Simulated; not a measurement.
# Mn4Cr4P4, a composed functional: a self-consistent calculation at fixed positions

Program: an electronic-structure code (development build), plane waves with its own PAW datasets. The cell is a known structure type with other elements put in, then strained and with its atoms displaced. It was generated, and needn't be a real material.

## Input

Lengths are in Å, energies in eV and positions fractional. Keys for the starting density, mixing and convergence are left out.

```yaml
crystal:
  lattice:
    - [6.177752, 0.108441, 0.006145]
    - [0.066351, 3.592976, 0.078736]
    - [0.007014, 0.146882, 6.902305]
  atoms:
    - { symbol: Mn, position: [0.147535, 0.243998, 0.559672] }
    - { symbol: Mn, position: [0.358997, 0.742271, 0.061914] }
    - { symbol: Mn, position: [0.646891, 0.256566, 0.942854] }
    - { symbol: Mn, position: [0.847477, 0.744461, 0.438484] }
    - { symbol: Cr, position: [0.034164, 0.247252, 0.167773] }
    - { symbol: Cr, position: [0.470545, 0.757774, 0.667347] }
    - { symbol: Cr, position: [0.53786, 0.259997, 0.318359] }
    - { symbol: Cr, position: [0.964643, 0.737466, 0.823283] }
    - { symbol: P, position: [0.767555, 0.254618, 0.628095] }
    - { symbol: P, position: [0.728752, 0.747582, 0.123545] }
    - { symbol: P, position: [0.27151, 0.240655, 0.874287] }
    - { symbol: P, position: [0.235322, 0.743972, 0.364062] }
kpoints:
  mp_grid: { grid: [3, 5, 3], shift: [0.0, 0.5, 0.5] }
magnetization:
  spin_polarized: false
scf:
  occupations: { method: fermi_dirac }
  lower_state_search: "off"
hamiltonian:
  pseudopotentials: { kind: paw }
  xc:
    exchange: { pbe: { weight: 1.0, kappa: 0.894, mu: 0.2789 } }
    correlation: lda
basis:
  ecutwfc: 420
```

## Result

- Free energy: -32608.2580 eV per cell, -2717.3548 eV per atom (its zero depends on the PAW datasets)
- Energy extrapolated to zero smearing: -32607.9163 eV per cell
- Valence electrons: 136
- k-points at the start of the run: 23
- Spin: not polarised

Electrons near each atom are the smooth valence density's integral over a sphere (radii in Å: Mn 1.40, Cr 1.40, P 1.39). The spheres may overlap, only waves up to 11 Å⁻¹ are summed, and the values aren't ionic charges.

| Atom | Electrons |
|---|---|
| Mn 1 | 15.05 |
| Mn 2 | 15.25 |
| Mn 3 | 15.21 |
| Mn 4 | 15.10 |
| Cr 5 | 13.37 |
| Cr 6 | 13.35 |
| Cr 7 | 13.42 |
| Cr 8 | 13.36 |
| P 9 | 5.23 |
| P 10 | 5.31 |
| P 11 | 5.21 |
| P 12 | 5.20 |

Long-wave Fourier components of the smooth valence density, as its integral over the cell times exp(-iG·r), in electrons:

| h k l | d, Å | Re | Im |
|---|---|---|---|
| 0 0 1 | 6.897 | 0.68 | -0.83 |
| 1 0 0 | 6.175 | -1.12 | 1.30 |
| 1 0 1 | 4.602 | -8.56 | 1.02 |
| 1 0 -1 | 4.599 | -8.59 | -1.10 |
| 0 1 0 | 3.589 | -1.88 | -0.02 |
| 0 0 2 | 3.449 | 9.43 | -2.07 |
| 0 1 1 | 3.241 | -13.7 | -0.67 |
| 1 1 0 | 3.152 | -0.47 | -1.96 |
| 0 1 -1 | 3.129 | 11.6 | -1.86 |
| 2 0 0 | 3.087 | 15.7 | -0.75 |
| 1 -1 0 | 3.055 | 0.75 | -0.37 |
| 1 0 2 | 3.012 | -22.5 | 0.80 |
| 1 0 -2 | 3.010 | 22.1 | -0.88 |
| 1 1 1 | 2.910 | 22.8 | -1.33 |

This state isn't known to be the ground state.
